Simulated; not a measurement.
# P4Si, PBE: a self-consistent calculation at fixed positions

Program: an electronic-structure code (development build), plane waves with its own PAW datasets. The cell is a known structure type with other elements put in, then strained and with its atoms displaced. It was generated, and needn't be a real material.

## Input

Lengths are in Å, energies in eV and positions fractional. Keys for the starting density, mixing and convergence are left out.

```yaml
crystal:
  lattice:
    - [-3.121228, 3.126665, 3.123432]
    - [3.118187, -3.129742, 3.123467]
    - [3.119724, 3.128238, -3.126508]
  atoms:
    - { symbol: P, position: [0.377548, 0.355939, 0.335063] }
    - { symbol: P, position: [0.635146, 0.025153, 0.996639] }
    - { symbol: P, position: [0.002081, 0.023179, 0.66313] }
    - { symbol: P, position: [0.999486, 0.663581, 0.00549] }
    - { symbol: Si, position: [0.973328, 0.982311, 0.985185] }
kpoints:
  mp_grid: { grid: [4, 4, 4], shift: [0.0, 0.5, 0.0] }
magnetization:
  spin_polarized: false
scf:
  occupations: { method: fermi_dirac }
  lower_state_search: "off"
hamiltonian:
  pseudopotentials: { kind: paw }
  xc: pbe
basis:
  ecutwfc: 420
```

## Result

- Free energy: -3648.8987 eV per cell, -729.7797 eV per atom (its zero depends on the PAW datasets)
- Energy extrapolated to zero smearing: -3648.8324 eV per cell
- Valence electrons: 24
- k-points at the start of the run: 32
- Spin: not polarised

Electrons near each atom are the smooth valence density's integral over a sphere (radii in Å: P 1.39, Si 1.40). The spheres may overlap, only waves up to 11 Å⁻¹ are summed, and the values aren't ionic charges.

| Atom | Electrons |
|---|---|
| P 1 | 4.21 |
| P 2 | 4.36 |
| P 3 | 4.42 |
| P 4 | 4.53 |
| Si 5 | 5.53 |

Long-wave Fourier components of the smooth valence density, as its integral over the cell times exp(-iG·r), in electrons:

| h k l | d, Å | Re | Im |
|---|---|---|---|
| 0 1 -1 | 4.422 | 4.71 | -0.69 |
| 1 -1 0 | 4.418 | 4.36 | -0.56 |
| 1 0 0 | 4.418 | 4.22 | 0.52 |
| 1 0 -1 | 4.416 | 4.70 | -0.77 |
| 0 0 1 | 4.416 | 5.29 | 0.18 |
| 0 1 0 | 4.412 | 4.85 | -0.41 |
| 1 -1 1 | 3.127 | -3.37 | -0.22 |
| 1 1 -1 | 3.123 | -3.25 | 0.91 |
| 1 -1 -1 | 3.119 | -2.31 | -0.49 |
| 0 1 -2 | 2.553 | 0.33 | 2.65 |
| 1 -2 1 | 2.553 | -0.49 | 2.26 |
| 2 -1 0 | 2.552 | 0.40 | -2.42 |
| 1 1 -2 | 2.552 | 0.14 | 2.52 |
| 0 2 -1 | 2.550 | -0.36 | -2.74 |

This state isn't known to be the ground state.
